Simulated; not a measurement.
# SrO5GeTe, PBE: a self-consistent calculation at fixed positions

Program: an electronic-structure code (development build), plane waves with its own PAW datasets. The cell is a crystal's, with a point defect. It was generated, and needn't be a real material.

## Input

Lengths are in Å, energies in eV and positions fractional. Keys for the starting density, mixing and convergence are left out.

```yaml
crystal:
  lattice:
    - [2.599262, 4.442608, -0.010116]
    - [-2.520759, 4.397284, 0.042812]
    - [-0.056462, 0.020137, 5.384876]
  atoms:
    - { symbol: Sr, position: [0.990524, 0.981533, 0.030186] }
    - { symbol: O, position: [0.026401, 0.398397, 0.268504] }
    - { symbol: O, position: [0.612358, 0.030537, 0.302474] }
    - { symbol: O, position: [0.964969, 0.638332, 0.736671] }
    - { symbol: O, position: [0.603534, 0.396199, 0.68406] }
    - { symbol: O, position: [0.392438, 0.002959, 0.685288] }
    - { symbol: Ge, position: [0.665604, 0.638317, 0.495005] }
    - { symbol: Te, position: [0.316899, 0.35041, 0.467194] }
kpoints:
  mp_grid: { grid: [4, 4, 4], shift: [0.0, 0.0, 0.0] }
magnetization:
  spin_polarized: false
scf:
  occupations: { method: tetrahedron }
  lower_state_search: "off"
hamiltonian:
  pseudopotentials: { kind: paw }
  xc: pbe
basis:
  ecutwfc: 420
```

## Result

- Free energy: -17654.0519 eV per cell, -2206.7565 eV per atom (its zero depends on the PAW datasets)
- Valence electrons: 70
- k-points at the start of the run: 36
- Spin: not polarised

Electrons near each atom are the smooth valence density's integral over a sphere (radii in Å: Sr 1.40, O 0.95, Ge 1.40, Te 1.40). The spheres may overlap, only waves up to 11 Å⁻¹ are summed, and the values aren't ionic charges.

| Atom | Electrons |
|---|---|
| Sr 1 | 8.03 |
| O 2 | 5.86 |
| O 3 | 5.82 |
| O 4 | 5.61 |
| O 5 | 5.82 |
| O 6 | 5.70 |
| Ge 7 | 13.83 |
| Te 8 | 15.40 |

Long-wave Fourier components of the smooth valence density, as its integral over the cell times exp(-iG·r), in electrons:

| h k l | d, Å | Re | Im |
|---|---|---|---|
| 0 0 1 | 5.384 | -24.7 | 0.66 |
| 1 0 0 | 4.464 | -5.97 | 2.92 |
| 1 1 0 | 4.419 | -14.3 | 2.60 |
| 0 1 0 | 4.396 | -9.09 | -3.55 |
| 1 0 -1 | 3.461 | 18.3 | 3.15 |
| 0 1 1 | 3.442 | 10.6 | 0.01 |
| 1 1 1 | 3.429 | 17.6 | 6.05 |
| 1 0 1 | 3.413 | 17.4 | -3.73 |
| 1 1 -1 | 3.403 | 11.7 | -2.53 |
| 0 1 -1 | 3.369 | 22.2 | 4.59 |
| 0 0 2 | 2.692 | 3.20 | -0.75 |
| 2 1 0 | 2.573 | 10.2 | 6.04 |
| 1 -1 0 | 2.559 | 9.99 | -4.95 |
| 1 2 0 | 2.534 | 13.1 | 1.60 |

This state isn't known to be the ground state.
